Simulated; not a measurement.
# Pd2H8Rb4, PBE: a self-consistent calculation at fixed positions

Program: an electronic-structure code (development build), plane waves with its own PAW datasets. The cell is strained, with displaced atoms. It was generated, and needn't be a real material.

## Input

Lengths are in Å, energies in eV and positions fractional. Keys for the starting density, mixing and convergence are left out.

```yaml
crystal:
  lattice:
    - [5.706273, -0.008593, -0.017179]
    - [-0.008593, 5.775435, -0.005581]
    - [-0.025045, -0.008137, 8.365782]
  atoms:
    - { symbol: Pd, position: [6.5e-05, 0.99527, 0.003653] }
    - { symbol: Pd, position: [0.488859, 0.500425, 0.504816] }
    - { symbol: H, position: [0.191064, 0.189467, 0.995144] }
    - { symbol: H, position: [0.332617, 0.70551, 0.506846] }
    - { symbol: H, position: [0.820824, 0.786458, 0.002149] }
    - { symbol: H, position: [0.682609, 0.276116, 0.506678] }
    - { symbol: H, position: [0.030126, 0.988379, 0.197551] }
    - { symbol: H, position: [0.507898, 0.503477, 0.694055] }
    - { symbol: H, position: [0.50818, 0.523572, 0.306528] }
    - { symbol: H, position: [0.997515, 0.989758, 0.799877] }
    - { symbol: Rb, position: [0.98378, 0.477713, 0.260466] }
    - { symbol: Rb, position: [0.994051, 0.478503, 0.745558] }
    - { symbol: Rb, position: [0.493328, 0.990702, 0.264868] }
    - { symbol: Rb, position: [0.516558, 0.996307, 0.746242] }
kpoints:
  mp_grid: { grid: [3, 3, 2], shift: [0.5, 0.5, 0.5] }
magnetization:
  spin_polarized: false
scf:
  occupations: { method: fermi_dirac }
  lower_state_search: "off"
hamiltonian:
  pseudopotentials: { kind: paw }
  xc: pbe
basis:
  ecutwfc: 420
```

## Result

- Free energy: -27145.4267 eV per cell, -1938.9590 eV per atom (its zero depends on the PAW datasets)
- Energy extrapolated to zero smearing: -27145.4267 eV per cell
- Valence electrons: 80
- k-points at the start of the run: 9
- Spin: not polarised

Electrons near each atom are the smooth valence density's integral over a sphere (radii in Å: Pd 1.40, H 0.66, Rb 1.40). The spheres may overlap, only waves up to 11 Å⁻¹ are summed, and the values aren't ionic charges.

| Atom | Electrons |
|---|---|
| Pd 1 | 17.77 |
| Pd 2 | 17.83 |
| H 3 | 0.73 |
| H 4 | 0.78 |
| H 5 | 0.72 |
| H 6 | 0.68 |
| H 7 | 0.69 |
| H 8 | 0.72 |
| H 9 | 0.68 |
| H 10 | 0.67 |
| Rb 11 | 7.47 |
| Rb 12 | 7.47 |
| Rb 13 | 7.48 |
| Rb 14 | 7.48 |

Long-wave Fourier components of the smooth valence density, as its integral over the cell times exp(-iG·r), in electrons:

| h k l | d, Å | Re | Im |
|---|---|---|---|
| 0 0 1 | 8.366 | -1.68 | 0.27 |
| 0 1 0 | 5.775 | 0.28 | -0.52 |
| 1 0 0 | 5.706 | -0.10 | 0.24 |
| 0 1 -1 | 4.757 | 31.8 | 1.31 |
| 0 1 1 | 4.748 | 32.5 | -0.25 |
| 1 0 -1 | 4.727 | 33.6 | 1.57 |
| 1 0 1 | 4.701 | 32.3 | 0.07 |
| 0 0 2 | 4.183 | 6.10 | -0.43 |
| 1 -1 0 | 4.065 | 9.39 | 1.96 |
| 1 1 0 | 4.053 | 9.60 | -1.35 |
| 1 -1 -1 | 3.661 | 5.14 | -1.96 |
| 1 1 -1 | 3.656 | -0.44 | -0.43 |
| 1 -1 1 | 3.652 | 3.14 | -1.73 |
| 1 1 1 | 3.639 | -3.49 | -0.31 |

This state isn't known to be the ground state.
